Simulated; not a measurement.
# F4S4Hg6Mn, PBE: a self-consistent calculation at fixed positions

Program: an electronic-structure code (development build), plane waves with its own PAW datasets. The cell is a crystal's, with a point defect. It was generated, and needn't be a real material.

## Input

Lengths are in Å, energies in eV and positions fractional. Keys for the starting density, mixing and convergence are left out.

```yaml
crystal:
  lattice:
    - [-4.418532, 4.308807, 4.281847]
    - [4.306701, -4.200807, 4.062016]
    - [4.436114, 4.21839, -4.173847]
  atoms:
    - { symbol: F, position: [0.081851, 0.097699, 0.078081] }
    - { symbol: F, position: [0.48869, 0.965461, 0.434916] }
    - { symbol: F, position: [0.43449, 0.504421, 0.021064] }
    - { symbol: F, position: [0.024087, 0.435953, 0.533896] }
    - { symbol: S, position: [0.556319, 0.56215, 0.558865] }
    - { symbol: S, position: [0.503561, 0.988031, 0.908069] }
    - { symbol: S, position: [0.904666, 0.473822, 0.994495] }
    - { symbol: S, position: [0.015202, 0.904947, 0.486767] }
    - { symbol: Hg, position: [0.261582, 0.604045, 0.347148] }
    - { symbol: Hg, position: [0.733301, 0.937633, 0.13951] }
    - { symbol: Hg, position: [0.312644, 0.234718, 0.556212] }
    - { symbol: Hg, position: [0.213917, 0.770215, 0.960222] }
    - { symbol: Hg, position: [0.579964, 0.34141, 0.270131] }
    - { symbol: Hg, position: [0.921306, 0.176052, 0.729694] }
    - { symbol: Mn, position: [0.26861, 0.154349, 0.858867] }
kpoints:
  mp_grid: { grid: [3, 3, 3], shift: [0.5, 0.5, 0.0] }
magnetization:
  spin_polarized: false
scf:
  occupations: { method: fermi_dirac }
  lower_state_search: "off"
hamiltonian:
  pseudopotentials: { kind: paw }
  xc: pbe
basis:
  ecutwfc: 420
```

## Result

- Free energy: -93616.0101 eV per cell, -6241.0673 eV per atom (its zero depends on the PAW datasets)
- Energy extrapolated to zero smearing: -93615.8052 eV per cell
- Valence electrons: 187
- k-points at the start of the run: 14
- Spin: not polarised

Electrons near each atom are the smooth valence density's integral over a sphere (radii in Å: F 0.96, S 1.32, Hg 1.40, Mn 1.40). The spheres may overlap, only waves up to 11 Å⁻¹ are summed, and the values aren't ionic charges.

| Atom | Electrons |
|---|---|
| F 1 | 6.59 |
| F 2 | 6.62 |
| F 3 | 6.63 |
| F 4 | 6.59 |
| S 5 | 5.37 |
| S 6 | 5.48 |
| S 7 | 5.12 |
| S 8 | 5.27 |
| Hg 9 | 18.49 |
| Hg 10 | 18.60 |
| Hg 11 | 18.65 |
| Hg 12 | 18.47 |
| Hg 13 | 18.55 |
| Hg 14 | 18.51 |
| Mn 15 | 14.52 |

Long-wave Fourier components of the smooth valence density, as its integral over the cell times exp(-iG·r), in electrons:

| h k l | d, Å | Re | Im |
|---|---|---|---|
| 0 0 1 | 6.117 | 5.16 | -8.03 |
| 1 0 -1 | 6.114 | -9.93 | -21.1 |
| 1 -1 0 | 6.089 | 4.97 | 11.8 |
| 1 0 0 | 6.040 | -8.17 | -33.3 |
| 0 1 0 | 5.956 | 10.8 | -24.8 |
| 0 1 -1 | 5.886 | -2.25 | 3.13 |
| 1 -1 -1 | 4.370 | -6.63 | -8.24 |
| 1 -1 1 | 4.263 | -3.66 | 5.66 |
| 1 1 -1 | 4.170 | -21.4 | 9.81 |
| 2 -1 -1 | 3.567 | -28.0 | 27.3 |
| 1 0 -2 | 3.546 | -32.7 | -21.0 |
| 2 -1 0 | 3.523 | -25.9 | 21.6 |
| 0 1 1 | 3.514 | 36.8 | 31.4 |
| 1 0 1 | 3.502 | 19.0 | 27.6 |

This state isn't known to be the ground state.
